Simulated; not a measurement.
# Se8Rh3, a composed functional: a self-consistent calculation at fixed positions

Program: an electronic-structure code (development build), plane waves with its own PAW datasets. The cell is strained, with displaced atoms. It was generated, and needn't be a real material.

## Input

Lengths are in Å, energies in eV and positions fractional. Keys for the starting density, mixing and convergence are left out.

```yaml
crystal:
  lattice:
    - [4.241483, 2.404493, 3.453858]
    - [-4.484737, 2.59988, 3.617817]
    - [0.047582, -4.72487, 3.333019]
  atoms:
    - { symbol: Se, position: [0.871493, 0.139968, 0.609773] }
    - { symbol: Se, position: [0.594196, 0.919166, 0.113966] }
    - { symbol: Se, position: [0.131282, 0.585503, 0.864998] }
    - { symbol: Se, position: [0.131338, 0.888056, 0.393853] }
    - { symbol: Se, position: [0.379073, 0.095631, 0.912093] }
    - { symbol: Se, position: [0.9009, 0.39156, 0.167324] }
    - { symbol: Rh, position: [0.471376, 0.510377, 0.002472] }
    - { symbol: Rh, position: [0.958832, 0.50272, 0.519008] }
    - { symbol: Rh, position: [0.469745, 0.038536, 0.458743] }
    - { symbol: Se, position: [0.375328, 0.413943, 0.387564] }
    - { symbol: Se, position: [0.616792, 0.600622, 0.580874] }
kpoints:
  mp_grid: { grid: [3, 3, 3], shift: [0.0, 0.5, 0.0] }
magnetization:
  spin_polarized: false
scf:
  occupations: { method: fermi_dirac }
  lower_state_search: "off"
hamiltonian:
  pseudopotentials: { kind: paw }
  xc: { exchange: r2scan, correlation: pbesol }
basis:
  ecutwfc: 500
```

## Result

- Free energy: -63141.8668 eV per cell, -5740.1697 eV per atom (its zero depends on the PAW datasets)
- Energy extrapolated to zero smearing: -63141.8009 eV per cell
- Valence electrons: 179
- k-points at the start of the run: 14
- Spin: not polarised

Electrons near each atom are the smooth valence density's integral over a sphere (radii in Å: Se 1.40, Rh 1.40). The spheres may overlap, only waves up to 11 Å⁻¹ are summed, and the values aren't ionic charges.

| Atom | Electrons |
|---|---|
| Se 1 | 15.05 |
| Se 2 | 15.56 |
| Se 3 | 15.37 |
| Se 4 | 15.15 |
| Se 5 | 15.30 |
| Se 6 | 15.30 |
| Rh 7 | 16.35 |
| Rh 8 | 16.97 |
| Rh 9 | 16.56 |
| Se 10 | 15.46 |
| Se 11 | 15.57 |

Long-wave Fourier components of the smooth valence density, as its integral over the cell times exp(-iG·r), in electrons:

| h k l | d, Å | Re | Im |
|---|---|---|---|
| 0 1 0 | 6.321 | -18.3 | -5.92 |
| 1 0 0 | 5.975 | -16.8 | -6.40 |
| 0 0 1 | 5.782 | -20.0 | -7.86 |
| 1 -1 0 | 4.357 | -21.6 | -1.07 |
| 1 1 0 | 4.327 | -13.2 | -4.42 |
| 0 1 -1 | 4.292 | -2.50 | 6.99 |
| 0 1 1 | 4.241 | -5.30 | -2.78 |
| 1 0 1 | 4.176 | -16.4 | -2.21 |
| 1 0 -1 | 4.134 | -16.5 | -14.4 |
| 1 -1 1 | 3.506 | -6.35 | 13.1 |
| 1 1 -1 | 3.465 | -5.78 | 4.47 |
| 1 1 1 | 3.463 | -13.2 | 11.5 |
| 1 -1 -1 | 3.454 | -2.08 | 8.42 |
| 0 2 0 | 3.160 | 58.0 | -7.60 |

This state isn't known to be the ground state.
